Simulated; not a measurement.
# ReBr6K2, r2SCAN: a self-consistent calculation at fixed positions

Program: an electronic-structure code (development build), plane waves with its own PAW datasets. The cell is a slab in vacuum. It was generated, and needn't be a real material.

## Input

Lengths are in Å, energies in eV and positions fractional. Keys for the starting density, mixing and convergence are left out.

```yaml
crystal:
  lattice:
    - [7.17196, 0.0, 0.0]
    - [3.063199, 6.445892, 0.0]
    - [0.0, 0.0, 16.765119]
  atoms:
    - { symbol: Re, position: [0.290164, 0.323567, 0.301785] }
    - { symbol: Br, position: [0.447707, 0.481923, 0.235769] }
    - { symbol: Br, position: [0.79333, 0.295868, 0.026842] }
    - { symbol: Br, position: [0.784564, 0.787812, 0.046695] }
    - { symbol: Br, position: [0.490837, 0.978631, 0.229025] }
    - { symbol: Br, position: [0.319632, 0.751895, 0.033256] }
    - { symbol: Br, position: [0.984253, 0.435288, 0.232317] }
    - { symbol: K, position: [0.288824, 0.304946, 0.051575] }
    - { symbol: K, position: [0.961603, 0.971156, 0.219843] }
kpoints:
  mp_grid: { grid: [3, 3, 1], shift: [0.0, 0.0, 0.0] }
magnetization:
  spin_polarized: false
scf:
  occupations: { method: fermi_dirac }
  lower_state_search: "off"
hamiltonian:
  pseudopotentials: { kind: paw }
  xc: r2scan
basis:
  ecutwfc: 500
```

## Result

- Free energy: -30724.9791 eV per cell, -3413.8866 eV per atom (its zero depends on the PAW datasets)
- Energy extrapolated to zero smearing: -30724.7765 eV per cell
- Valence electrons: 75
- k-points at the start of the run: 5
- Spin: not polarised

Electrons near each atom are the smooth valence density's integral over a sphere (radii in Å: Re 1.40, Br 1.40, K 1.40). The spheres may overlap, only waves up to 11 Å⁻¹ are summed, and the values aren't ionic charges.

| Atom | Electrons |
|---|---|
| Re 1 | 13.71 |
| Br 2 | 6.30 |
| Br 3 | 5.91 |
| Br 4 | 5.88 |
| Br 5 | 6.06 |
| Br 6 | 5.92 |
| Br 7 | 6.22 |
| K 8 | 7.78 |
| K 9 | 7.78 |

Long-wave Fourier components of the smooth valence density, as the integral over the cell of the density times exp(-iG·r), in electrons:

| h k l | d, Å | Re | Im |
|---|---|---|---|
| 0 0 1 | 16.765 | 27.7 | -49.9 |
| 0 0 2 | 8.383 | -13.0 | -12.0 |
| 1 0 0 | 6.478 | -2.97 | -13.5 |
| 0 1 0 | 6.446 | -6.43 | -13.4 |
| 1 1 0 | 6.048 | -9.45 | 10.9 |
| 1 0 1 | 6.042 | -11.8 | 4.90 |
| 1 0 -1 | 6.042 | 12.8 | 1.21 |
| 0 1 1 | 6.016 | -11.5 | 6.64 |
| 0 1 -1 | 6.016 | 12.2 | -1.43 |
| 1 1 1 | 5.689 | 12.9 | 7.83 |
| 1 1 -1 | 5.689 | -7.58 | -10.6 |
| 0 0 3 | 5.588 | 17.7 | 12.2 |
| 1 0 2 | 5.126 | 5.56 | 5.88 |
| 1 0 -2 | 5.126 | -5.85 | 10.9 |

This state isn't known to be the ground state.
